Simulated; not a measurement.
# IrLuSr2O6, r2SCAN: a self-consistent calculation at fixed positions

Program: an electronic-structure code (development build), plane waves with its own PAW datasets. The cell is a known structure type with other elements put in, at an estimated volume. It was generated, and needn't be a real material.

## Input

Lengths are in Å, energies in eV and positions fractional. Keys for the starting density, mixing and convergence are left out.

```yaml
crystal:
  lattice:
    - [0.0, 4.16661074, 4.16661074]
    - [4.16661074, 0.0, 4.16661074]
    - [4.16661074, 4.16661074, 0.0]
  atoms:
    - { symbol: Ir, position: [0.0, 0.0, 0.0], spin: 4.0 }
    - { symbol: Lu, position: [0.5, 0.5, 0.5] }
    - { symbol: Sr, position: [0.25, 0.25, 0.25] }
    - { symbol: Sr, position: [0.75, 0.75, 0.75] }
    - { symbol: O, position: [0.764003544, 0.235996456, 0.235996456] }
    - { symbol: O, position: [0.235996456, 0.764003544, 0.764003544] }
    - { symbol: O, position: [0.235996456, 0.764003544, 0.235996456] }
    - { symbol: O, position: [0.764003544, 0.235996456, 0.764003544] }
    - { symbol: O, position: [0.235996456, 0.235996456, 0.764003544] }
    - { symbol: O, position: [0.764003544, 0.764003544, 0.235996456] }
kpoints:
  mp_grid: { grid: [4, 4, 4], shift: [0.0, 0.0, 0.0] }
magnetization:
  spin_polarized: true
scf:
  occupations: { method: fermi_dirac, width: 0.0516 }
hamiltonian:
  pseudopotentials: { kind: paw }
  xc: r2scan
basis:
  ecutwfc: 500
```

## Result

- Free energy: -37224.2412 eV per cell, -3722.4241 eV per atom (its zero depends on the PAW datasets)
- Energy extrapolated to zero smearing: -37224.2295 eV per cell
- Valence electrons: 98
- k-points at the start of the run: 8
- Spin: collinear
- Total spin moment of the cell: about 2.0 μB

Electrons near each atom are the smooth valence density's integral over a sphere (radii in Å: Ir 1.40, Lu 1.40, Sr 1.40, O 0.95). The spheres may overlap, only waves up to 11 Å⁻¹ are summed, and the values aren't ionic charges. The spin moments are the program's own, from other spheres that don't overlap.

| Atom | Electrons | Spin moment, μB |
|---|---|---|
| Ir 1 | 16.59 | 0.86 |
| Lu 2 | 23.18 | 0.00 |
| Sr 3 | 7.92 | 0.00 |
| Sr 4 | 7.92 | 0.00 |
| O 5 | 5.72 | 0.12 |
| O 6 | 5.72 | 0.12 |
| O 7 | 5.72 | 0.12 |
| O 8 | 5.72 | 0.12 |
| O 9 | 5.72 | 0.12 |
| O 10 | 5.72 | 0.12 |

Long-wave Fourier components of the smooth valence density, as the integral over the cell of the density times exp(-iG·r), in electrons:

| h k l | d, Å | Re | Im |
|---|---|---|---|
| 0 0 1 | 4.811 | -4.85 | 0.00 |
| 0 1 0 | 4.811 | -4.85 | 0.00 |
| 1 0 0 | 4.811 | -4.85 | 0.00 |
| 1 1 1 | 4.811 | -4.85 | 0.00 |
| 0 1 1 | 4.167 | 30.5 | 0.00 |
| 1 0 1 | 4.167 | 30.5 | 0.00 |
| 1 1 0 | 4.167 | 30.5 | 0.00 |
| 0 1 -1 | 2.946 | 26.8 | 0.00 |
| 1 0 -1 | 2.946 | 26.8 | 0.00 |
| 1 1 2 | 2.946 | 26.8 | 0.00 |
| 1 2 1 | 2.946 | 26.8 | 0.00 |
| 1 -1 0 | 2.946 | 26.8 | 0.00 |
| 2 1 1 | 2.946 | 26.8 | 0.00 |
| 0 1 2 | 2.513 | -8.02 | 0.00 |

This state isn't known to be the ground state.
